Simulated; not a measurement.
# Pb2F2Br2, a composed functional: a self-consistent calculation at fixed positions

Program: an electronic-structure code (development build), plane waves with its own PAW datasets. The cell is a known structure type with other elements put in, at an estimated volume, with no exact symmetry. It was generated, and needn't be a real material.

## Input

Lengths are in Å, energies in eV and positions fractional. Keys for the starting density, mixing and convergence are left out.

```yaml
crystal:
  lattice:
    - [4.24344622, -0.00630657, -0.10029115]
    - [-0.00630657, 4.27297014, -0.02066292]
    - [-0.18210645, -0.03752036, 7.47494177]
  atoms:
    - { symbol: Pb, position: [0.008869, 0.544154, 0.183594] }
    - { symbol: Pb, position: [0.533902, 0.988125, 0.804068] }
    - { symbol: F, position: [0.992547, 0.997092, 0.005921] }
    - { symbol: F, position: [0.513841, 0.482324, 0.025553] }
    - { symbol: Br, position: [0.043471, 0.532475, 0.641608] }
    - { symbol: Br, position: [0.522484, 0.049729, 0.348238] }
kpoints:
  mp_grid: { grid: [4, 4, 3], shift: [0.0, 0.5, 0.5] }
magnetization:
  spin_polarized: false
scf:
  occupations: { method: fermi_dirac }
  lower_state_search: "off"
hamiltonian:
  pseudopotentials: { kind: paw }
  xc: { exchange: rpbe, correlation: lyp }
basis:
  ecutwfc: 420
```

## Result

- Free energy: -31018.3070 eV per cell, -5169.7178 eV per atom (its zero depends on the PAW datasets)
- Energy extrapolated to zero smearing: -31018.3070 eV per cell
- Valence electrons: 56
- k-points at the start of the run: 24
- Spin: not polarised

Electrons near each atom are the smooth valence density's integral over a sphere (radii in Å: Pb 1.40, F 0.96, Br 1.40). The spheres may overlap, only waves up to 11 Å⁻¹ are summed, and the values aren't ionic charges.

| Atom | Electrons |
|---|---|
| Pb 1 | 11.78 |
| Pb 2 | 11.73 |
| F 3 | 6.70 |
| F 4 | 6.70 |
| Br 5 | 6.10 |
| Br 6 | 6.11 |

Long-wave Fourier components of the smooth valence density, as its integral over the cell times exp(-iG·r), in electrons:

| h k l | d, Å | Re | Im |
|---|---|---|---|
| 0 0 1 | 7.468 | 15.0 | -1.29 |
| 0 1 0 | 4.273 | 0.27 | 2.33 |
| 1 0 0 | 4.240 | 0.08 | 1.73 |
| 1 0 -1 | 3.765 | 1.50 | 11.0 |
| 0 0 2 | 3.734 | -3.45 | -3.47 |
| 0 1 -1 | 3.725 | -0.02 | -9.98 |
| 0 1 1 | 3.693 | -0.31 | 11.6 |
| 1 0 1 | 3.613 | -0.16 | -7.73 |
| 1 -1 0 | 3.015 | -9.31 | -0.74 |
| 1 1 0 | 3.005 | -8.58 | 6.58 |
| 1 0 -2 | 2.871 | 3.33 | 13.2 |
| 1 1 -1 | 2.828 | 7.18 | 1.75 |
| 0 1 -2 | 2.826 | -3.03 | -17.4 |
| 1 -1 -1 | 2.822 | 12.5 | 0.33 |

This state isn't known to be the ground state.
